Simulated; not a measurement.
# Se2Lu2F2, PBE with spin-orbit coupling: a self-consistent calculation at fixed positions

Program: an electronic-structure code (development build), plane waves with its own PAW datasets. The cell is a known structure type with other elements put in, then strained and with its atoms displaced. It was generated, and needn't be a real material.

## Input

Lengths are in Å, energies in eV and positions fractional. Keys for the starting density, mixing and convergence are left out.

```yaml
crystal:
  lattice:
    - [3.924892, 0.146848, -0.021012]
    - [-1.835272, 3.41178, 0.120554]
    - [-1.963455, 1.350783, 8.247835]
  atoms:
    - { symbol: Se, position: [0.381748, 0.613648, 0.163643] }
    - { symbol: Se, position: [0.596951, 0.376931, 0.829469] }
    - { symbol: Lu, position: [0.515638, 0.512248, 0.498309] }
    - { symbol: F, position: [0.127484, 0.827486, 0.501645] }
    - { symbol: F, position: [0.820782, 0.171093, 0.501758] }
    - { symbol: Lu, position: [0.026186, 0.001678, 0.007208] }
kpoints:
  mp_grid: { grid: [5, 5, 3], shift: [0.0, 0.0, 0.5] }
magnetization:
  noncollinear: true
  spin_orbit: true
scf:
  occupations: { method: fermi_dirac }
hamiltonian:
  pseudopotentials: { kind: paw_fr }
  xc: pbe
basis:
  ecutwfc: 420
```

## Result

- Free energy: -42064.1015 eV per cell, -7010.6836 eV per atom (its zero depends on the PAW datasets)
- Energy extrapolated to zero smearing: -42064.1015 eV per cell
- Valence electrons: 96
- k-points at the start of the run: 38
- Spin: spinor wavefunctions, with every site's spin moment under 0.01 μB

Electrons near each atom are the smooth valence density's integral over a sphere (radii in Å: Se 1.40, Lu 1.40, F 0.96). The spheres may overlap, only waves up to 11 Å⁻¹ are summed, and the values aren't ionic charges.

| Atom | Electrons |
|---|---|
| Se 1 | 15.41 |
| Se 2 | 15.31 |
| Lu 3 | 22.94 |
| F 4 | 6.77 |
| F 5 | 6.77 |
| Lu 6 | 23.11 |

Long-wave Fourier components of the smooth valence density, as its integral over the cell times exp(-iG·r), in electrons:

| h k l | d, Å | Re | Im |
|---|---|---|---|
| 0 0 1 | 8.188 | 1.50 | -0.80 |
| 0 0 2 | 4.094 | 38.9 | -2.20 |
| 1 0 0 | 3.500 | -12.2 | -1.41 |
| 0 1 0 | 3.408 | -11.8 | 0.73 |
| 0 1 1 | 3.399 | 36.4 | -1.93 |
| 1 0 -1 | 3.371 | 33.4 | -5.16 |
| 1 -1 -1 | 3.297 | -13.1 | -0.79 |
| 1 -1 0 | 3.161 | 33.4 | -3.78 |
| 1 0 1 | 3.084 | 7.43 | -7.99 |
| 1 -1 -2 | 2.965 | 8.96 | -2.61 |
| 0 1 -1 | 2.943 | 8.17 | -1.16 |
| 0 1 2 | 2.925 | 25.7 | 0.65 |
| 1 0 -2 | 2.838 | 25.8 | 2.35 |
| 0 0 3 | 2.729 | -31.0 | -3.73 |

This state isn't known to be the ground state.
